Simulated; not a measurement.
# Na2Fe2F6, PBE: a self-consistent calculation at fixed positions

Program: an electronic-structure code (development build), plane waves with its own PAW datasets. The cell matches entry 4341415 of the Crystallography Open Database, at 1.045 times its volume per atom.

## Input

Lengths are in Å, energies in eV and positions fractional. Keys for the starting density, mixing and convergence are left out.

```yaml
crystal:
  lattice:
    - [3.184226, 0.0, 0.0]
    - [1.592113, -5.179971, 0.0]
    - [0.0, 0.0, -7.569252]
  atoms:
    - { symbol: Na, position: [0.7457, 0.5086, 0.75] }
    - { symbol: Na, position: [0.2543, 0.4914, 0.25] }
    - { symbol: Fe, position: [0.0, 0.0, 0.0] }
    - { symbol: Fe, position: [0.0, 0.0, 0.5] }
    - { symbol: F, position: [0.0842, 0.8316, 0.75] }
    - { symbol: F, position: [0.9158, 0.1684, 0.25] }
    - { symbol: F, position: [0.6278, 0.7444, 0.0563] }
    - { symbol: F, position: [0.3722, 0.2556, 0.5563] }
    - { symbol: F, position: [0.3722, 0.2556, 0.9437] }
    - { symbol: F, position: [0.6278, 0.7444, 0.4437] }
kpoints:
  mp_grid: { grid: [6, 4, 3], shift: [0.5, 0.5, 0.0] }
magnetization:
  spin_polarized: false
scf:
  occupations: { method: fermi_dirac }
  lower_state_search: "off"
hamiltonian:
  pseudopotentials: { kind: paw }
  xc: pbe
basis:
  ecutwfc: 420
```

## Result

- Free energy: -16786.3638 eV per cell, -1678.6364 eV per atom (its zero depends on the PAW datasets)
- Energy extrapolated to zero smearing: -16786.2983 eV per cell
- Valence electrons: 92
- k-points at the start of the run: 24
- Spin: not polarised

Electrons near each atom are the smooth valence density's integral over a sphere (radii in Å: Na 1.40, Fe 1.40, F 0.96). The spheres may overlap, only waves up to 11 Å⁻¹ are summed, and the values aren't ionic charges.

| Atom | Electrons |
|---|---|
| Na 1 | 8.28 |
| Na 2 | 8.28 |
| Fe 3 | 15.41 |
| Fe 4 | 15.41 |
| F 5 | 6.69 |
| F 6 | 6.69 |
| F 7 | 6.67 |
| F 8 | 6.67 |
| F 9 | 6.67 |
| F 10 | 6.67 |

Long-wave Fourier components of the smooth valence density, as its integral over the cell times exp(-iG·r), in electrons:

| h k l | d, Å | Re | Im |
|---|---|---|---|
| 0 1 0 | 5.180 | 17.7 | 0.00 |
| 0 1 1 | 4.275 | -3.08 | 0.00 |
| 0 1 -1 | 4.275 | 3.08 | 0.00 |
| 0 0 2 | 3.785 | 17.0 | 0.00 |
| 0 1 2 | 3.056 | 30.2 | 0.00 |
| 0 1 -2 | 3.056 | 30.2 | 0.00 |
| 1 0 0 | 3.044 | 16.6 | 0.00 |
| 1 1 0 | 3.044 | 16.6 | 0.00 |
| 1 0 1 | 2.824 | -2.35 | 0.00 |
| 1 0 -1 | 2.824 | 2.35 | 0.00 |
| 1 1 1 | 2.824 | 2.35 | 0.00 |
| 1 1 -1 | 2.824 | -2.35 | 0.00 |
| 0 2 0 | 2.590 | 8.01 | 0.00 |
| 0 2 1 | 2.450 | -7.31 | 0.00 |

This state isn't known to be the ground state.
